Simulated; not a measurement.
# IrCr2Se4, a composed functional: a self-consistent calculation at fixed positions

Program: an electronic-structure code (development build), plane waves with its own PAW datasets. The cell is a known structure type with other elements put in, at an estimated volume. It was generated, and needn't be a real material.

## Input

Lengths are in Å, energies in eV and positions fractional. Keys for the starting density, mixing and convergence are left out.

```yaml
crystal:
  lattice:
    - [0.0, 3.610146, 0.0]
    - [6.270253, 0.0, 0.0]
    - [-3.027381, 1.805073, -5.878689]
  atoms:
    - { symbol: Ir, position: [0.5, 0.5, 0.0] }
    - { symbol: Cr, position: [0.242, 0.7673, 0.516] }
    - { symbol: Cr, position: [0.758, 0.2327, 0.484] }
    - { symbol: Se, position: [0.87, 0.478, 0.26] }
    - { symbol: Se, position: [0.13, 0.522, 0.74] }
    - { symbol: Se, position: [0.381, 0.942, 0.238] }
    - { symbol: Se, position: [0.619, 0.058, 0.762] }
kpoints:
  mp_grid: { grid: [4, 2, 2], shift: [0, 0, 0] }
magnetization:
  spin_polarized: false
scf:
  occupations: { method: gaussian, width: 0.1671 }
hamiltonian:
  pseudopotentials: { kind: paw }
  xc:
    exchange: pbe
    correlation: pbe
    exx: [{ coeff: 0.187, omega: 1.035 }, { coeff: 0.121 }]
basis:
  ecutwfc: 420
```

## Result

The hybrid ran on the mesh above. Its free energy and density were then corrected to a 5×3×3 mesh, by adding the change that a PBE run showed between the two meshes.

- Free energy: -40568.4889 eV per cell, -5795.4984 eV per atom (its zero depends on the PAW datasets)
- Valence electrons: 109
- k-points at the start of the run: 12
- Spin: not polarised

Electrons near each atom are the smooth valence density's integral over a sphere (radii in Å: Ir 1.40, Cr 1.40, Se 1.40). The spheres may overlap, only waves up to 11 Å⁻¹ are summed, and the values aren't ionic charges.

| Atom | Electrons |
|---|---|
| Ir 1 | 16.12 |
| Cr 2 | 13.30 |
| Cr 3 | 13.30 |
| Se 4 | 15.20 |
| Se 5 | 15.20 |
| Se 6 | 15.13 |
| Se 7 | 15.13 |

Long-wave Fourier components of the smooth valence density, as its integral over the cell times exp(-iG·r), in electrons:

| h k l | d, Å | Re | Im |
|---|---|---|---|
| 0 0 1 | 5.879 | -9.65 | 0.00 |
| 0 1 0 | 5.574 | -13.2 | 0.00 |
| 0 1 -1 | 5.490 | -16.8 | 0.00 |
| 1 0 0 | 3.451 | -11.3 | 0.00 |
| 1 0 1 | 3.451 | -11.3 | 0.00 |
| 0 1 1 | 3.351 | -7.00 | 0.00 |
| 0 1 -2 | 3.296 | -12.8 | 0.00 |
| 0 2 -1 | 3.135 | 8.33 | 0.00 |
| 1 1 0 | 3.128 | 6.73 | 0.00 |
| 1 -1 1 | 3.128 | 6.73 | 0.00 |
| 0 0 2 | 2.939 | -14.5 | 0.00 |
| 0 2 0 | 2.787 | 27.2 | 0.00 |
| 1 1 1 | 2.772 | -43.3 | 0.00 |
| 1 -1 0 | 2.772 | -43.3 | 0.00 |

This state isn't known to be the ground state.
